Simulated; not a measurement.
# Pd2Cr2S4, r2SCAN: a self-consistent calculation at fixed positions

Program: an electronic-structure code (development build), plane waves with its own PAW datasets. The cell is a known structure type with other elements put in, at an estimated volume. It was generated, and needn't be a real material.

## Input

Lengths are in Å, energies in eV and positions fractional. Keys for the starting density, mixing and convergence are left out.

```yaml
crystal:
  lattice:
    - [0.0, 5.53084254, 0.0]
    - [5.53084254, 0.0, 0.0]
    - [2.76542127, 2.76542127, -4.94048816]
  atoms:
    - { symbol: Pd, position: [0.0, 0.0, 0.0] }
    - { symbol: Pd, position: [0.75, 0.25, 0.5] }
    - { symbol: Cr, position: [0.5, 0.5, 0.0] }
    - { symbol: Cr, position: [0.25, 0.75, 0.5] }
    - { symbol: S, position: [0.375, 0.405, 0.75] }
    - { symbol: S, position: [0.595, 0.125, 0.25] }
    - { symbol: S, position: [0.875, 0.845, 0.75] }
    - { symbol: S, position: [0.155, 0.625, 0.25] }
kpoints:
  mp_grid: { grid: [4, 4, 4], shift: [0.0, 0.0, 0.5] }
magnetization:
  spin_polarized: true
scf:
  occupations: { method: fermi_dirac, width: 0.0159 }
hamiltonian:
  pseudopotentials: { kind: paw }
  xc: r2scan
total_charge: 1
basis:
  ecutwfc: 500
```

## Result

- Free energy: -24373.7012 eV per cell, -3046.7127 eV per atom (its zero depends on the PAW datasets)
- Energy extrapolated to zero smearing: -24373.6999 eV per cell
- Valence electrons: 87
- k-points at the start of the run: 11
- Spin: collinear
- Total spin moment of the cell: about 3.0 μB

Electrons near each atom are the smooth valence density's integral over a sphere (radii in Å: Pd 1.40, Cr 1.40, S 1.32). The spheres may overlap, only waves up to 11 Å⁻¹ are summed, and the values aren't ionic charges. The spin moments are the program's own, from other spheres that don't overlap.

| Atom | Electrons | Spin moment, μB |
|---|---|---|
| Pd 1 | 17.21 | -0.60 |
| Pd 2 | 17.21 | -0.60 |
| Cr 3 | 13.62 | 2.34 |
| Cr 4 | 13.62 | 2.34 |
| S 5 | 5.53 | -0.21 |
| S 6 | 5.53 | -0.21 |
| S 7 | 5.53 | -0.21 |
| S 8 | 5.53 | -0.21 |

Long-wave Fourier components of the smooth valence density, as its integral over the cell times exp(-iG·r), in electrons:

| h k l | d, Å | Re | Im |
|---|---|---|---|
| 0 1 0 | 4.826 | 2.19 | -2.19 |
| 0 1 1 | 4.826 | 2.19 | 2.19 |
| 1 0 0 | 4.826 | 2.19 | 2.19 |
| 1 0 1 | 4.826 | 2.19 | -2.19 |
| 1 1 0 | 3.066 | 42.4 | 10.6 |
| 1 1 2 | 3.066 | 42.4 | -10.6 |
| 1 -1 1 | 3.066 | 42.4 | 10.6 |
| 1 -1 -1 | 3.066 | 42.4 | -10.6 |
| 0 1 2 | 2.830 | 2.75 | -2.75 |
| 0 1 -1 | 2.830 | 2.75 | 2.75 |
| 1 0 2 | 2.830 | 2.75 | 2.75 |
| 1 0 -1 | 2.830 | 2.75 | -2.75 |
| 0 2 1 | 2.765 | 30.9 | 0.00 |
| 2 0 1 | 2.765 | 30.9 | 0.00 |

This state isn't known to be the ground state.
